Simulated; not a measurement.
# Re2O4, PBE +U: a self-consistent calculation at fixed positions

Program: an electronic-structure code (development build), plane waves with its own PAW datasets. The cell is a known structure type with other elements put in, at an estimated volume. It was generated, and needn't be a real material.

## Input

Lengths are in Å, energies in eV and positions fractional. Keys for the starting density, mixing and convergence are left out.

```yaml
crystal:
  lattice:
    - [4.70892491, 0.0, 0.0]
    - [0.0, 4.70892491, 0.0]
    - [0.0, 0.0, 3.09541969]
  atoms:
    - { symbol: Re, position: [0.0, 0.0, 0.0], spin: 3.0 }
    - { symbol: Re, position: [0.5, 0.5, 0.5], spin: 3.0 }
    - { symbol: O, position: [0.304, 0.304, 0.0] }
    - { symbol: O, position: [0.696, 0.696, 0.0] }
    - { symbol: O, position: [0.804, 0.196, 0.5] }
    - { symbol: O, position: [0.196, 0.804, 0.5] }
kpoints:
  mp_grid: { grid: [4, 4, 6], shift: [0.0, 0.0, 0.0] }
magnetization:
  spin_polarized: true
scf:
  occupations: { method: gaussian, width: 0.0537 }
hamiltonian:
  pseudopotentials: { kind: paw }
  xc: pbe
  hubbard:
    projectors: all-electron-ortho-atomic
    sites: [{ species: Re, l: d, u_eff: 2.02 }]
basis:
  ecutwfc: 420
```

## Result

- Free energy: -23999.7767 eV per cell, -3999.9628 eV per atom (its zero depends on the PAW datasets)
- Energy extrapolated to zero smearing: -23999.7756 eV per cell
- Valence electrons: 54
- k-points at the start of the run: 52 (the crystal's symmetry wasn't imposed)
- Spin: collinear
- Total spin moment of the cell: about 0.0 μB

Electrons near each atom are the smooth valence density's integral over a sphere (radii in Å: Re 1.40, O 0.95). The spheres may overlap, only waves up to 11 Å⁻¹ are summed, and the values aren't ionic charges. The spin moments are the program's own, from other spheres that don't overlap.

| Atom | Electrons | Spin moment, μB |
|---|---|---|
| Re 1 | 13.97 | -1.34 |
| Re 2 | 13.97 | 1.34 |
| O 3 | 5.80 | 0.06 |
| O 4 | 5.80 | 0.06 |
| O 5 | 5.80 | -0.06 |
| O 6 | 5.80 | -0.06 |

Long-wave Fourier components of the smooth valence density, as its integral over the cell times exp(-iG·r), in electrons:

| h k l | d, Å | Re | Im |
|---|---|---|---|
| 1 1 0 | 3.330 | 19.8 | 0.00 |
| 1 -1 0 | 3.330 | 19.8 | 0.00 |
| 0 1 1 | 2.587 | 8.39 | 0.00 |
| 0 1 -1 | 2.587 | 8.39 | 0.00 |
| 1 0 1 | 2.587 | 8.39 | 0.00 |
| 1 0 -1 | 2.587 | 8.39 | 0.00 |
| 0 2 0 | 2.354 | 0.75 | 0.00 |
| 2 0 0 | 2.354 | 0.75 | 0.00 |
| 1 1 1 | 2.267 | -12.6 | 0.00 |
| 1 1 -1 | 2.267 | -12.6 | 0.00 |
| 1 -1 1 | 2.267 | 12.6 | 0.00 |
| 1 -1 -1 | 2.267 | 12.6 | 0.00 |
| 1 2 0 | 2.106 | 7.68 | 0.00 |
| 1 -2 0 | 2.106 | -7.68 | 0.00 |

This state isn't known to be the ground state.
